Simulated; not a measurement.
# Sn2Pr6, r2SCAN: a self-consistent calculation at fixed positions

Program: an electronic-structure code (development build), plane waves with its own PAW datasets. The cell matches entry 1538089 of the Crystallography Open Database, at 0.965 times its volume per atom.

## Input

Lengths are in Å, energies in eV and positions fractional. Keys for the starting density, mixing and convergence are left out.

```yaml
crystal:
  lattice:
    - [4.93178246, 0.0, 0.0]
    - [0.0, 9.86356493, 0.0]
    - [0.0, 0.0, 4.93178246]
  atoms:
    - { symbol: Sn, position: [0.0, 0.0, 0.0] }
    - { symbol: Sn, position: [0.0, 0.5, 0.0] }
    - { symbol: Pr, position: [0.0, 0.25, 0.5], spin: 2.0 }
    - { symbol: Pr, position: [0.0, 0.75, 0.5], spin: 2.0 }
    - { symbol: Pr, position: [0.5, 0.0, 0.5], spin: 2.0 }
    - { symbol: Pr, position: [0.5, 0.5, 0.5], spin: 2.0 }
    - { symbol: Pr, position: [0.5, 0.25, 0.0], spin: 2.0 }
    - { symbol: Pr, position: [0.5, 0.75, 0.0], spin: 2.0 }
kpoints:
  mp_grid: { grid: [4, 2, 4], shift: [0.0, 0.5, 0.0] }
magnetization:
  spin_polarized: true
scf:
  occupations: { method: cold, width: 0.0408 }
hamiltonian:
  pseudopotentials: { kind: paw }
  xc: r2scan
basis:
  ecutwfc: 500
```

## Result

- Free energy: -53774.3134 eV per cell, -6721.7892 eV per atom (its zero depends on the PAW datasets)
- Energy extrapolated to zero smearing: -53774.3136 eV per cell
- Valence electrons: 106
- k-points at the start of the run: 16 (the crystal's symmetry wasn't imposed)
- Spin: collinear
- Total spin moment of the cell: about 17.1 μB

Electrons near each atom are the smooth valence density's integral over a sphere (radii in Å: Sn 1.40, Pr 1.40). The spheres may overlap, only waves up to 11 Å⁻¹ are summed, and the values aren't ionic charges. The spin moments are the program's own, from other spheres that don't overlap.

| Atom | Electrons | Spin moment, μB |
|---|---|---|
| Sn 1 | 12.34 | -0.14 |
| Sn 2 | 12.34 | -0.14 |
| Pr 3 | 10.54 | 2.61 |
| Pr 4 | 10.54 | 2.61 |
| Pr 5 | 10.54 | 2.62 |
| Pr 6 | 10.54 | 2.62 |
| Pr 7 | 10.54 | 2.61 |
| Pr 8 | 10.54 | 2.61 |

Long-wave Fourier components of the smooth valence density, as its integral over the cell times exp(-iG·r), in electrons:

| h k l | d, Å | Re | Im |
|---|---|---|---|
| 0 2 0 | 4.932 | 4.05 | 0.00 |
| 0 0 1 | 4.932 | 4.02 | 0.00 |
| 1 0 0 | 4.932 | 4.02 | 0.00 |
| 0 2 1 | 3.487 | 5.18 | 0.00 |
| 0 2 -1 | 3.487 | 5.18 | 0.00 |
| 1 2 0 | 3.487 | 5.18 | 0.00 |
| 1 -2 0 | 3.487 | 5.18 | 0.00 |
| 1 0 1 | 3.487 | 5.15 | 0.00 |
| 1 0 -1 | 3.487 | 5.15 | 0.00 |
| 1 2 1 | 2.847 | 46.7 | 0.00 |
| 1 2 -1 | 2.847 | 46.7 | 0.00 |
| 1 -2 1 | 2.847 | 46.7 | 0.00 |
| 1 -2 -1 | 2.847 | 46.7 | 0.00 |
| 0 4 0 | 2.466 | 38.1 | 0.00 |

A later search on this cell and these settings reached a state 2.5 meV per atom lower, so the state above isn't the ground state. An open f shell has many self-consistent states, and a run often ends in a higher one.
